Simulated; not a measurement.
# RhCr2, PBE: a self-consistent calculation at fixed positions

Program: an electronic-structure code (development build), plane waves with its own PAW datasets. The cell is a known structure type with other elements put in, at an estimated volume. It was generated, and needn't be a real material.

## Input

Lengths are in Å, energies in eV and positions fractional. Keys for the starting density, mixing and convergence are left out.

```yaml
crystal:
  lattice:
    - [0.0, 2.57256768, 2.57256768]
    - [2.57256768, 0.0, 2.57256768]
    - [2.57256768, 2.57256768, 0.0]
  atoms:
    - { symbol: Rh, position: [0.0, 0.0, 0.0], spin: 1, spin_axis: [-0.37528, 0.72499, 0.57753] }
    - { symbol: Cr, position: [0.25, 0.25, 0.25], spin: 3, spin_axis: [-0.93344, -0.35191, -0.06962] }
    - { symbol: Cr, position: [0.75, 0.75, 0.75], spin: 3, spin_axis: [0.05266, 0.84197, 0.53695] }
kpoints:
  mp_grid: { grid: [6, 6, 6], shift: [0.0, 0.0, 0.0] }
magnetization:
  noncollinear: true
  spin_orbit: false
scf:
  occupations: { method: fermi_dirac }
hamiltonian:
  pseudopotentials: { kind: paw }
  xc: pbe
basis:
  ecutwfc: 420
```

## Result

- Free energy: -13153.1555 eV per cell, -4384.3852 eV per atom (its zero depends on the PAW datasets)
- Energy extrapolated to zero smearing: -13153.0960 eV per cell
- Valence electrons: 45
- k-points at the start of the run: 22
- Spin: spinor wavefunctions, with every site's spin moment under 0.01 μB

Electrons near each atom are the smooth valence density's integral over a sphere (radii in Å: Rh 1.40, Cr 1.40). The spheres may overlap, only waves up to 11 Å⁻¹ are summed, and the values aren't ionic charges.

| Atom | Electrons |
|---|---|
| Rh 1 | 17.79 |
| Cr 2 | 14.79 |
| Cr 3 | 14.79 |

Long-wave Fourier components of the smooth valence density, as its integral over the cell times exp(-iG·r), in electrons:

| h k l | d, Å | Re | Im |
|---|---|---|---|
| 0 0 1 | 2.970 | 10.6 | 0.00 |
| 0 1 0 | 2.970 | 10.6 | 0.00 |
| 1 0 0 | 2.970 | 10.6 | 0.00 |
| 1 1 1 | 2.970 | 10.6 | 0.00 |
| 0 1 1 | 2.573 | -7.61 | 0.00 |
| 1 0 1 | 2.573 | -7.61 | 0.00 |
| 1 1 0 | 2.573 | -7.61 | 0.00 |
| 1 2 1 | 1.819 | 17.5 | 0.00 |
| 2 1 1 | 1.819 | 17.5 | 0.00 |
| 0 1 -1 | 1.819 | 17.5 | 0.00 |
| 1 0 -1 | 1.819 | 17.5 | 0.00 |
| 1 1 2 | 1.819 | 17.5 | 0.00 |
| 1 -1 0 | 1.819 | 17.5 | 0.00 |
| 0 1 2 | 1.551 | 3.97 | 0.00 |

This state isn't known to be the ground state.
